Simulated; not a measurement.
# MgLiGeAu, r2SCAN: a self-consistent calculation at fixed positions

Program: an electronic-structure code (development build), plane waves with its own PAW datasets. The cell is a known structure type with other elements put in, then strained and with its atoms displaced. It was generated, and needn't be a real material.

## Input

Lengths are in Å, energies in eV and positions fractional. Keys for the starting density, mixing and convergence are left out.

```yaml
crystal:
  lattice:
    - [-0.009122, 3.021219, 3.014589]
    - [3.091011, -0.032411, 3.037878]
    - [3.099824, 3.053321, -0.041224]
  atoms:
    - { symbol: Mg, position: [0.512962, 0.486595, 0.525057] }
    - { symbol: Li, position: [0.75569, 0.770847, 0.732848] }
    - { symbol: Ge, position: [0.995936, 0.0339, 0.981682] }
    - { symbol: Au, position: [0.260298, 0.21128, 0.284988] }
kpoints:
  mp_grid: { grid: [5, 5, 5], shift: [0.0, 0.0, 0.0] }
magnetization:
  spin_polarized: false
scf:
  occupations: { method: tetrahedron }
  lower_state_search: "off"
hamiltonian:
  pseudopotentials: { kind: paw }
  xc: r2scan
basis:
  ecutwfc: 500
```

## Result

- Free energy: -19598.9586 eV per cell, -4899.7396 eV per atom (its zero depends on the PAW datasets)
- Valence electrons: 46
- k-points at the start of the run: 63
- Spin: not polarised

Electrons near each atom are the smooth valence density's integral over a sphere (radii in Å: Mg 1.40, Li 1.40, Ge 1.40, Au 1.40). The spheres may overlap, only waves up to 11 Å⁻¹ are summed, and the values aren't ionic charges.

| Atom | Electrons |
|---|---|
| Mg 1 | 9.23 |
| Li 2 | 3.01 |
| Ge 3 | 13.24 |
| Au 4 | 18.22 |

Long-wave Fourier components of the smooth valence density, as its integral over the cell times exp(-iG·r), in electrons:

| h k l | d, Å | Re | Im |
|---|---|---|---|
| 0 0 1 | 3.573 | -0.10 | -8.66 |
| 0 1 0 | 3.559 | 6.29 | -13.8 |
| 1 0 0 | 3.522 | 2.24 | -10.4 |
| 1 1 1 | 3.509 | 3.48 | 11.6 |
| 0 1 1 | 3.100 | 3.08 | -1.73 |
| 1 0 1 | 3.053 | 3.37 | 2.89 |
| 1 1 0 | 3.046 | 3.24 | -3.61 |
| 0 1 -1 | 2.180 | 21.8 | 2.19 |
| 1 0 -1 | 2.179 | 23.2 | 0.79 |
| 1 -1 0 | 2.175 | 22.6 | -1.46 |
| 1 1 2 | 2.175 | 22.7 | -3.52 |
| 1 2 1 | 2.167 | 22.7 | -1.27 |
| 2 1 1 | 2.134 | 22.6 | -2.72 |
| 0 1 2 | 1.870 | 2.84 | 5.98 |

This state isn't known to be the ground state.
